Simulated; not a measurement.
# ErRh3, r2SCAN: a self-consistent calculation at fixed positions

Program: an electronic-structure code (development build), plane waves with its own PAW datasets. The cell is a known structure type with other elements put in, at an estimated volume. It was generated, and needn't be a real material.

## Input

Lengths are in Å, energies in eV and positions fractional. Keys for the starting density, mixing and convergence are left out.

```yaml
crystal:
  lattice:
    - [3.974009, 0.0, 0.0]
    - [0.0, 3.974009, 0.0]
    - [0.0, 0.0, 3.974009]
  atoms:
    - { symbol: Er, position: [0.0, 0.0, 0.0] }
    - { symbol: Rh, position: [0.0, 0.5, 0.5] }
    - { symbol: Rh, position: [0.5, 0.0, 0.5] }
    - { symbol: Rh, position: [0.5, 0.5, 0.0] }
kpoints:
  mp_grid: { grid: [5, 5, 5], shift: [0.5, 0.5, 0.5] }
magnetization:
  spin_polarized: false
scf:
  occupations: { method: fermi_dirac }
  lower_state_search: standard
hamiltonian:
  pseudopotentials: { kind: paw }
  xc: r2scan
basis:
  ecutwfc: 500
```

## Result

- Free energy: -31344.1941 eV per cell, -7836.0485 eV per atom (its zero depends on the PAW datasets)
- Energy extrapolated to zero smearing: -31343.9829 eV per cell
- Valence electrons: 73
- k-points at the start of the run: 63 (the crystal's symmetry wasn't imposed)
- Spin: not polarised

Electrons near each atom are the smooth valence density's integral over a sphere (radii in Å: Er 1.40, Rh 1.40). The spheres may overlap, only waves up to 11 Å⁻¹ are summed, and the values aren't ionic charges.

| Atom | Electrons |
|---|---|
| Er 1 | 20.33 |
| Rh 2 | 16.35 |
| Rh 3 | 16.35 |
| Rh 4 | 16.35 |

Long-wave Fourier components of the smooth valence density, as its integral over the cell times exp(-iG·r), in electrons:

| h k l | d, Å | Re | Im |
|---|---|---|---|
| 0 0 1 | 3.974 | 4.01 | 0.00 |
| 0 1 0 | 3.974 | 4.01 | 0.00 |
| 1 0 0 | 3.974 | 4.01 | 0.00 |
| 0 1 1 | 2.810 | 3.74 | 0.00 |
| 0 1 -1 | 2.810 | 3.74 | 0.00 |
| 1 0 1 | 2.810 | 3.74 | 0.00 |
| 1 0 -1 | 2.810 | 3.74 | 0.00 |
| 1 1 0 | 2.810 | 3.74 | 0.00 |
| 1 -1 0 | 2.810 | 3.74 | 0.00 |
| 1 1 1 | 2.294 | 36.0 | 0.00 |
| 1 1 -1 | 2.294 | 36.0 | 0.00 |
| 1 -1 1 | 2.294 | 36.0 | 0.00 |
| 1 -1 -1 | 2.294 | 36.0 | 0.00 |
| 0 0 2 | 1.987 | 29.9 | 0.00 |

This state isn't known to be the ground state.
